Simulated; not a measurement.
# In2Eu4Ge4, PBE: a self-consistent calculation at fixed positions

Program: an electronic-structure code (development build), plane waves with its own PAW datasets. The cell is a known structure type with other elements put in, at an estimated volume. It was generated, and needn't be a real material.

## Input

Lengths are in Å, energies in eV and positions fractional. Keys for the starting density, mixing and convergence are left out.

```yaml
crystal:
  lattice:
    - [7.61909757, 0.0, 0.0]
    - [0.0, 7.61909757, 0.0]
    - [0.0, 0.0, 4.41349527]
  atoms:
    - { symbol: In, position: [0.0, 0.0, 0.0] }
    - { symbol: In, position: [0.5, 0.5, 0.0] }
    - { symbol: Eu, position: [0.17965, 0.67965, 0.5] }
    - { symbol: Eu, position: [0.32035, 0.17965, 0.5] }
    - { symbol: Eu, position: [0.82035, 0.32035, 0.5] }
    - { symbol: Eu, position: [0.67965, 0.82035, 0.5] }
    - { symbol: Ge, position: [0.38192, 0.88192, 0.0] }
    - { symbol: Ge, position: [0.11808, 0.38192, 0.0] }
    - { symbol: Ge, position: [0.61808, 0.11808, 0.0] }
    - { symbol: Ge, position: [0.88192, 0.61808, 0.0] }
kpoints:
  mp_grid: { grid: [3, 3, 4], shift: [0.5, 0.5, 0.0] }
magnetization:
  spin_polarized: true
scf:
  occupations: { method: fermi_dirac }
hamiltonian:
  pseudopotentials: { kind: paw }
  xc: pbe
basis:
  ecutwfc: 420
```

## Result

- Free energy: -63447.9400 eV per cell, -6344.7940 eV per atom (its zero depends on the PAW datasets)
- Energy extrapolated to zero smearing: -63447.7152 eV per cell
- Valence electrons: 150
- k-points at the start of the run: 19 (the crystal's symmetry wasn't imposed)
- Spin: collinear
- Total spin moment of the cell: about 0.0 μB

Electrons near each atom are the smooth valence density's integral over a sphere (radii in Å: In 1.40, Eu 1.40, Ge 1.40). The spheres may overlap, only waves up to 11 Å⁻¹ are summed, and the values aren't ionic charges. The spin moments are the program's own, from other spheres that don't overlap.

| Atom | Electrons | Spin moment, μB |
|---|---|---|
| In 1 | 11.42 | 0.00 |
| In 2 | 11.42 | 0.00 |
| Eu 3 | 14.82 | -6.67 |
| Eu 4 | 14.82 | -6.67 |
| Eu 5 | 14.82 | 6.67 |
| Eu 6 | 14.82 | 6.67 |
| Ge 7 | 12.97 | 0.01 |
| Ge 8 | 12.97 | 0.01 |
| Ge 9 | 12.97 | -0.01 |
| Ge 10 | 12.97 | -0.01 |

Long-wave Fourier components of the smooth valence density, as its integral over the cell times exp(-iG·r), in electrons:

| h k l | d, Å | Re | Im |
|---|---|---|---|
| 1 1 0 | 5.388 | -15.4 | 0.00 |
| 1 -1 0 | 5.388 | -15.4 | 0.00 |
| 0 0 1 | 4.413 | 15.3 | 0.00 |
| 0 2 0 | 3.809 | -7.48 | 0.00 |
| 2 0 0 | 3.809 | -7.49 | 0.00 |
| 1 1 1 | 3.414 | 2.08 | 0.00 |
| 1 1 -1 | 3.414 | 2.08 | 0.00 |
| 1 -1 1 | 3.414 | 2.08 | 0.00 |
| 1 -1 -1 | 3.414 | 2.08 | 0.00 |
| 1 2 0 | 3.407 | -1.85 | 0.00 |
| 1 -2 0 | 3.407 | 1.85 | 0.00 |
| 2 1 0 | 3.407 | 1.86 | 0.00 |
| 2 -1 0 | 3.407 | -1.86 | 0.00 |
| 0 2 1 | 2.884 | 41.4 | 0.00 |

This state isn't known to be the ground state.
